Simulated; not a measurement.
# Rh2F6, LDA +U: a self-consistent calculation at fixed positions

Program: an electronic-structure code (development build), plane waves with its own PAW datasets. The cell is a known structure type with other elements put in, at an estimated volume. It was generated, and needn't be a real material.

## Input

Lengths are in Å, energies in eV and positions fractional. Keys for the starting density, mixing and convergence are left out.

```yaml
crystal:
  lattice:
    - [0.0, 3.9772573, 3.9772573]
    - [3.9772573, 0.0, 3.9772573]
    - [3.9772573, 3.9772573, 0.0]
  atoms:
    - { symbol: Rh, position: [0.0, 0.0, 0.0], spin: 4.0 }
    - { symbol: Rh, position: [0.5, 0.5, 0.5], spin: 4.0 }
    - { symbol: F, position: [0.75, 0.25, 0.25] }
    - { symbol: F, position: [0.25, 0.75, 0.75] }
    - { symbol: F, position: [0.25, 0.75, 0.25] }
    - { symbol: F, position: [0.75, 0.25, 0.75] }
    - { symbol: F, position: [0.25, 0.25, 0.75] }
    - { symbol: F, position: [0.75, 0.75, 0.25] }
kpoints:
  mp_grid: { grid: [4, 4, 4], shift: [0.0, 0.0, 0.0] }
magnetization:
  spin_polarized: true
scf:
  occupations: { method: fermi_dirac }
hamiltonian:
  pseudopotentials: { kind: paw }
  xc: lda
  hubbard:
    projectors: all-electron-ortho-atomic
    sites: [{ species: Rh, l: d, u_eff: 2.61 }]
basis:
  ecutwfc: 420
```

## Result

- Free energy: -17310.3661 eV per cell, -2163.7958 eV per atom (its zero depends on the PAW datasets)
- Energy extrapolated to zero smearing: -17310.3231 eV per cell
- Valence electrons: 76
- k-points at the start of the run: 8
- Spin: collinear, with every site's spin moment under 0.01 μB

Electrons near each atom are the smooth valence density's integral over a sphere (radii in Å: Rh 1.40, F 0.96). The spheres may overlap, only waves up to 11 Å⁻¹ are summed, and the values aren't ionic charges.

| Atom | Electrons |
|---|---|
| Rh 1 | 16.41 |
| Rh 2 | 16.41 |
| F 3 | 6.70 |
| F 4 | 6.70 |
| F 5 | 6.70 |
| F 6 | 6.70 |
| F 7 | 6.70 |
| F 8 | 6.70 |

Long-wave Fourier components of the smooth valence density, as the integral over the cell of the density times exp(-iG·r), in electrons:

| h k l | d, Å | Re | Im |
|---|---|---|---|
| 1 1 0 | 3.977 | 37.1 | 0.00 |
| 0 1 1 | 3.977 | 37.1 | 0.00 |
| 1 0 1 | 3.977 | 37.1 | 0.00 |
| 1 -1 0 | 2.812 | 9.28 | 0.00 |
| 0 1 -1 | 2.812 | 9.28 | 0.00 |
| 1 0 -1 | 2.812 | 9.28 | 0.00 |
| 1 2 1 | 2.812 | 9.28 | 0.00 |
| 2 1 1 | 2.812 | 9.28 | 0.00 |
| 1 1 2 | 2.812 | 9.28 | 0.00 |
| 0 2 0 | 2.296 | -10.9 | 0.00 |
| 2 0 0 | 2.296 | -10.9 | 0.00 |
| 0 0 2 | 2.296 | -10.9 | 0.00 |
| 2 2 2 | 2.296 | -10.9 | 0.00 |
| 2 2 0 | 1.989 | 36.7 | 0.00 |

This state isn't known to be the ground state.
